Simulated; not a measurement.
# Nb2P2S2, PBEsol: a self-consistent calculation at fixed positions

Program: an electronic-structure code (development build), plane waves with its own PAW datasets. The cell is strained, with displaced atoms. It was generated, and needn't be a real material.

## Input

Lengths are in Å, energies in eV and positions fractional. Keys for the starting density, mixing and convergence are left out.

```yaml
crystal:
  lattice:
    - [0.156008, -0.225593, 4.74265]
    - [3.579253, -0.025072, 0.113514]
    - [1.668305, 5.953353, -2.59817]
  atoms:
    - { symbol: Nb, position: [0.636133, 0.800632, 0.257297] }
    - { symbol: Nb, position: [0.435412, 0.111814, 0.799096] }
    - { symbol: P, position: [0.288693, 0.495957, 0.994531] }
    - { symbol: P, position: [0.695338, 0.457487, 0.984205] }
    - { symbol: S, position: [0.20386, 0.773513, 0.401074] }
    - { symbol: S, position: [0.810218, 0.160604, 0.558058] }
kpoints:
  mp_grid: { grid: [4, 5, 3], shift: [0.0, 0.5, 0.5] }
magnetization:
  spin_polarized: false
scf:
  occupations: { method: fermi_dirac }
  lower_state_search: "off"
hamiltonian:
  pseudopotentials: { kind: paw }
  xc: pbesol
basis:
  ecutwfc: 420
```

## Result

- Free energy: -12242.4732 eV per cell, -2040.4122 eV per atom (its zero depends on the PAW datasets)
- Energy extrapolated to zero smearing: -12242.4277 eV per cell
- Valence electrons: 48
- k-points at the start of the run: 31
- Spin: not polarised

Electrons near each atom are the smooth valence density's integral over a sphere (radii in Å: Nb 1.40, P 1.39, S 1.32). The spheres may overlap, only waves up to 11 Å⁻¹ are summed, and the values aren't ionic charges.

| Atom | Electrons |
|---|---|
| Nb 1 | 11.67 |
| Nb 2 | 11.99 |
| P 3 | 5.34 |
| P 4 | 5.85 |
| S 5 | 5.34 |
| S 6 | 5.39 |

Long-wave Fourier components of the smooth valence density, as its integral over the cell times exp(-iG·r), in electrons:

| h k l | d, Å | Re | Im |
|---|---|---|---|
| 0 0 1 | 5.833 | 1.96 | -1.07 |
| 1 0 -1 | 4.527 | -13.5 | 0.48 |
| 1 0 0 | 4.237 | -13.6 | 3.07 |
| 0 1 0 | 3.426 | 5.98 | 2.10 |
| 0 1 1 | 3.407 | 10.2 | 0.69 |
| 1 0 -2 | 3.152 | 4.47 | 2.35 |
| 1 1 0 | 2.940 | -6.07 | 0.49 |
| 0 0 2 | 2.916 | -5.81 | 5.66 |
| 1 0 1 | 2.870 | 0.80 | -2.85 |
| 1 -1 -1 | 2.765 | -6.99 | 2.15 |
| 1 1 -1 | 2.700 | -0.15 | 0.61 |
| 0 1 -1 | 2.644 | -13.4 | -4.27 |
| 0 1 2 | 2.619 | -7.86 | -1.44 |
| 1 1 1 | 2.557 | -7.23 | 0.00 |

This state isn't known to be the ground state.
